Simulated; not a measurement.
# Ag2Sc2O6Al2Cl2, PBE: a self-consistent calculation at fixed positions

Program: an electronic-structure code (development build), plane waves with its own PAW datasets. The cell is a stack of two films. It was generated, and needn't be a real material.

## Input

Lengths are in Å, energies in eV and positions fractional. Keys for the starting density, mixing and convergence are left out.

```yaml
crystal:
  lattice:
    - [10.336207, -0.088378, -0.043857]
    - [-0.030201, 3.532455, -0.011233]
    - [-0.031744, -0.023793, 7.479345]
  atoms:
    - { symbol: Ag, position: [0.84618, 0.520486, 0.376259] }
    - { symbol: Ag, position: [0.341537, 0.51183, 0.064751] }
    - { symbol: Sc, position: [0.593358, 0.011514, 0.229909] }
    - { symbol: Sc, position: [0.105012, 0.996848, 0.20869] }
    - { symbol: O, position: [0.678505, 0.498644, 0.368279] }
    - { symbol: O, position: [0.177215, 0.501359, 0.085133] }
    - { symbol: O, position: [0.003533, 0.524038, 0.368545] }
    - { symbol: O, position: [0.505362, 0.481511, 0.078928] }
    - { symbol: Al, position: [0.316647, 0.027353, 0.813392] }
    - { symbol: Al, position: [0.163671, 0.53056, 0.608861] }
    - { symbol: O, position: [0.181674, 0.02509, 0.624143] }
    - { symbol: O, position: [0.292557, 0.544891, 0.837264] }
    - { symbol: Cl, position: [0.528501, 0.006395, 0.617135] }
    - { symbol: Cl, position: [0.926514, 0.52049, 0.824582] }
kpoints:
  mp_grid: { grid: [2, 5, 3], shift: [0.0, 0.5, 0.5] }
magnetization:
  spin_polarized: false
scf:
  occupations: { method: fermi_dirac }
  lower_state_search: "off"
hamiltonian:
  pseudopotentials: { kind: paw }
  xc: pbe
basis:
  ecutwfc: 420
```

## Result

- Free energy: -26089.1044 eV per cell, -1863.5075 eV per atom (its zero depends on the PAW datasets)
- Energy extrapolated to zero smearing: -26089.0575 eV per cell
- Valence electrons: 116
- k-points at the start of the run: 16
- Spin: not polarised

Electrons near each atom are the smooth valence density's integral over a sphere (radii in Å: Ag 1.40, Sc 1.40, O 0.95, Al 1.40, Cl 1.28). The spheres may overlap, only waves up to 11 Å⁻¹ are summed, and the values aren't ionic charges.

| Atom | Electrons |
|---|---|
| Ag 1 | 19.62 |
| Ag 2 | 20.19 |
| Sc 3 | 9.36 |
| Sc 4 | 9.44 |
| O 5 | 5.78 |
| O 6 | 5.88 |
| O 7 | 5.91 |
| O 8 | 5.83 |
| Al 9 | 3.19 |
| Al 10 | 2.87 |
| O 11 | 5.83 |
| O 12 | 6.02 |
| Cl 13 | 6.12 |
| Cl 14 | 6.09 |

Long-wave Fourier components of the smooth valence density, as its integral over the cell times exp(-iG·r), in electrons:

| h k l | d, Å | Re | Im |
|---|---|---|---|
| 1 0 0 | 10.335 | 0.65 | -11.9 |
| 0 0 1 | 7.479 | 5.70 | -30.0 |
| 1 0 -1 | 6.084 | -28.4 | -27.3 |
| 1 0 1 | 6.034 | -3.51 | -31.8 |
| 2 0 0 | 5.167 | -3.87 | 5.44 |
| 2 0 -1 | 4.269 | 4.33 | 9.51 |
| 2 0 1 | 4.234 | -8.98 | 4.84 |
| 0 0 2 | 3.740 | -4.26 | -1.77 |
| 0 1 0 | 3.532 | -33.3 | 3.60 |
| 1 0 -2 | 3.526 | 22.5 | -29.5 |
| 1 0 2 | 3.507 | -38.2 | 11.8 |
| 3 0 0 | 3.445 | -5.34 | 12.8 |
| 1 -1 0 | 3.360 | -5.71 | -3.68 |
| 1 1 0 | 3.325 | -5.02 | 1.05 |

This state isn't known to be the ground state.
